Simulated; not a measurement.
# MnV6Gd2, PBE: a self-consistent calculation at fixed positions

Program: an electronic-structure code (development build), plane waves with its own PAW datasets. The cell is a known structure type with other elements put in, at an estimated volume. It was generated, and needn't be a real material.

## Input

Lengths are in Å, energies in eV and positions fractional. Keys for the starting density, mixing and convergence are left out.

```yaml
crystal:
  lattice:
    - [0.0, 4.10737551, 4.10737551]
    - [4.10737551, 0.0, 4.10737551]
    - [4.10737551, 4.10737551, 0.0]
  atoms:
    - { symbol: Mn, position: [0.5, 0.5, 0.5], spin: 4.5 }
    - { symbol: V, position: [0.7812, 0.2188, 0.2188], spin: -2.0 }
    - { symbol: V, position: [0.2188, 0.7812, 0.2188], spin: 2.0 }
    - { symbol: V, position: [0.2188, 0.7812, 0.7812], spin: -2.0 }
    - { symbol: V, position: [0.7812, 0.2188, 0.7812], spin: 2.0 }
    - { symbol: V, position: [0.2188, 0.2188, 0.7812], spin: -2.0 }
    - { symbol: V, position: [0.7812, 0.7812, 0.2188], spin: 2.0 }
    - { symbol: Gd, position: [0.25, 0.25, 0.25], spin: -7.0 }
    - { symbol: Gd, position: [0.75, 0.75, 0.75], spin: 7.0 }
kpoints:
  mp_grid: { grid: [4, 4, 4], shift: [0.0, 0.0, 0.0] }
magnetization:
  spin_polarized: true
scf:
  occupations: { method: fermi_dirac, width: 0.1372 }
hamiltonian:
  pseudopotentials: { kind: paw }
  xc: pbe
basis:
  ecutwfc: 420
```

## Result

- Free energy: -40033.9764 eV per cell, -4448.2196 eV per atom (its zero depends on the PAW datasets)
- Energy extrapolated to zero smearing: -40033.6893 eV per cell
- Valence electrons: 129
- k-points at the start of the run: 24
- Spin: collinear
- Total spin moment of the cell: about 0.0 μB

Electrons near each atom are the smooth valence density's integral over a sphere (radii in Å: Mn 1.40, V 1.40, Gd 1.40). The spheres may overlap, only waves up to 11 Å⁻¹ are summed, and the values aren't ionic charges. The spin moments are the program's own, from other spheres that don't overlap.

| Atom | Electrons | Spin moment, μB |
|---|---|---|
| Mn 1 | 15.37 | 0.00 |
| V 2 | 12.56 | 0.00 |
| V 3 | 12.56 | 0.00 |
| V 4 | 12.56 | 0.00 |
| V 5 | 12.56 | 0.00 |
| V 6 | 12.56 | 0.00 |
| V 7 | 12.56 | 0.00 |
| Gd 8 | 16.10 | -6.93 |
| Gd 9 | 16.10 | 6.93 |

Long-wave Fourier components of the smooth valence density, as its integral over the cell times exp(-iG·r), in electrons:

| h k l | d, Å | Re | Im |
|---|---|---|---|
| 0 0 1 | 4.743 | -0.27 | 0.00 |
| 0 1 0 | 4.743 | -0.27 | 0.00 |
| 1 0 0 | 4.743 | -0.27 | 0.00 |
| 1 1 1 | 4.743 | -0.27 | 0.00 |
| 0 1 1 | 4.107 | 7.79 | 0.00 |
| 1 0 1 | 4.107 | 7.80 | 0.00 |
| 1 1 0 | 4.107 | 7.80 | 0.00 |
| 0 1 -1 | 2.904 | 16.7 | 0.00 |
| 1 0 -1 | 2.904 | 16.7 | 0.00 |
| 1 1 2 | 2.904 | 16.7 | 0.00 |
| 1 2 1 | 2.904 | 16.7 | 0.00 |
| 1 -1 0 | 2.904 | 16.7 | 0.00 |
| 2 1 1 | 2.904 | 16.7 | 0.00 |
| 0 1 2 | 2.477 | -11.5 | 0.00 |

This state isn't known to be the ground state.
